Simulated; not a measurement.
# Pt3Cr, r2SCAN: a self-consistent calculation at fixed positions

Program: an electronic-structure code (development build), plane waves with its own PAW datasets. The cell is strained, with displaced atoms. It was generated, and needn't be a real material.

## Input

Lengths are in Å, energies in eV and positions fractional. Keys for the starting density, mixing and convergence are left out.

```yaml
crystal:
  lattice:
    - [3.891232, 0.001637, 0.000968]
    - [0.001637, 3.914632, -0.027808]
    - [0.000968, -0.027808, 3.908516]
  atoms:
    - { symbol: Pt, position: [0.983026, 0.519448, 0.489515] }
    - { symbol: Pt, position: [0.470769, 0.033079, 0.437035] }
    - { symbol: Pt, position: [0.502531, 0.479004, 0.997792] }
    - { symbol: Cr, position: [0.991574, 0.991377, 0.030263] }
kpoints:
  mp_grid: { grid: [5, 5, 5], shift: [0.5, 0.5, 0.5] }
magnetization:
  spin_polarized: false
scf:
  occupations: { method: fermi_dirac }
  lower_state_search: "off"
hamiltonian:
  pseudopotentials: { kind: paw }
  xc: r2scan
basis:
  ecutwfc: 500
```

## Result

- Free energy: -40992.5356 eV per cell, -10248.1339 eV per atom (its zero depends on the PAW datasets)
- Energy extrapolated to zero smearing: -40992.4186 eV per cell
- Valence electrons: 68
- k-points at the start of the run: 63
- Spin: not polarised

Electrons near each atom are the smooth valence density's integral over a sphere (radii in Å: Pt 1.40, Cr 1.40). The spheres may overlap, only waves up to 11 Å⁻¹ are summed, and the values aren't ionic charges.

| Atom | Electrons |
|---|---|
| Pt 1 | 17.15 |
| Pt 2 | 17.25 |
| Pt 3 | 17.21 |
| Cr 4 | 13.46 |

Long-wave Fourier components of the smooth valence density, as the integral over the cell of the density times exp(-iG·r), in electrons:

| h k l | d, Å | Re | Im |
|---|---|---|---|
| 0 1 0 | 3.914 | -2.49 | -2.26 |
| 0 0 1 | 3.908 | -1.53 | -7.86 |
| 1 0 0 | 3.891 | -2.24 | -0.22 |
| 0 1 -1 | 2.786 | 0.18 | 4.83 |
| 1 1 0 | 2.761 | -1.32 | 2.50 |
| 1 -1 0 | 2.759 | -0.29 | -7.59 |
| 1 0 1 | 2.758 | -2.79 | 2.56 |
| 1 0 -1 | 2.757 | -1.69 | -0.07 |
| 0 1 1 | 2.746 | -0.98 | -5.11 |
| 1 1 -1 | 2.265 | 29.7 | -0.83 |
| 1 -1 1 | 2.265 | 27.9 | 5.30 |
| 1 1 1 | 2.245 | 29.7 | 3.55 |
| 1 -1 -1 | 2.243 | 30.0 | 1.36 |
| 0 2 0 | 1.957 | 23.8 | -1.66 |

This state isn't known to be the ground state. Spin polarisation was switched off, and a magnetic state may lie much lower.
